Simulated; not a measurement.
# Ag2Be4, r2SCAN: a self-consistent calculation at fixed positions

Program: an electronic-structure code (development build), plane waves with its own PAW datasets. The cell is strained, with displaced atoms. It was generated, and needn't be a real material.

## Input

Lengths are in Å, energies in eV and positions fractional. Keys for the starting density, mixing and convergence are left out.

```yaml
crystal:
  lattice:
    - [0.019158, 3.161045, 3.26731]
    - [3.092244, 0.05919, 3.227279]
    - [3.173958, 3.202728, -0.022525]
  atoms:
    - { symbol: Ag, position: [0.06121, 0.928878, 0.020801] }
    - { symbol: Ag, position: [0.22866, 0.226607, 0.275723] }
    - { symbol: Be, position: [0.60053, 0.680999, 0.589787] }
    - { symbol: Be, position: [0.165086, 0.596489, 0.61543] }
    - { symbol: Be, position: [0.681989, 0.591155, 0.084881] }
    - { symbol: Be, position: [0.587687, 0.173959, 0.527829] }
kpoints:
  mp_grid: { grid: [5, 5, 5], shift: [0.5, 0.0, 0.5] }
magnetization:
  spin_polarized: false
scf:
  occupations: { method: fermi_dirac }
  lower_state_search: "off"
hamiltonian:
  pseudopotentials: { kind: paw }
  xc: r2scan
basis:
  ecutwfc: 500
```

## Result

- Free energy: -15579.5332 eV per cell, -2596.5889 eV per atom (its zero depends on the PAW datasets)
- Energy extrapolated to zero smearing: -15579.5172 eV per cell
- Valence electrons: 46
- k-points at the start of the run: 63
- Spin: not polarised

Electrons near each atom are the smooth valence density's integral over a sphere (radii in Å: Ag 1.40, Be 1.31). The spheres may overlap, only waves up to 11 Å⁻¹ are summed, and the values aren't ionic charges.

| Atom | Electrons |
|---|---|
| Ag 1 | 18.43 |
| Ag 2 | 18.47 |
| Be 3 | 2.27 |
| Be 4 | 2.25 |
| Be 5 | 2.17 |
| Be 6 | 2.38 |

Long-wave Fourier components of the smooth valence density, as its integral over the cell times exp(-iG·r), in electrons:

| h k l | d, Å | Re | Im |
|---|---|---|---|
| 0 0 1 | 3.725 | 10.3 | -15.3 |
| 1 1 1 | 3.690 | 11.8 | 11.6 |
| 1 0 0 | 3.657 | 13.7 | -18.5 |
| 0 1 0 | 3.597 | 13.4 | -6.88 |
| 1 1 0 | 3.258 | 0.37 | -2.82 |
| 1 0 1 | 3.151 | -0.65 | -5.79 |
| 0 1 1 | 3.122 | -1.08 | 4.16 |
| 1 0 -1 | 2.277 | 18.9 | 0.49 |
| 2 1 1 | 2.272 | 18.2 | -1.70 |
| 0 1 -1 | 2.258 | 17.5 | 8.30 |
| 1 1 2 | 2.254 | 19.1 | -2.22 |
| 1 2 1 | 2.232 | 18.2 | 6.21 |
| 1 -1 0 | 2.183 | 15.6 | -7.02 |
| 1 1 -1 | 1.964 | 11.4 | -5.74 |

This state isn't known to be the ground state.
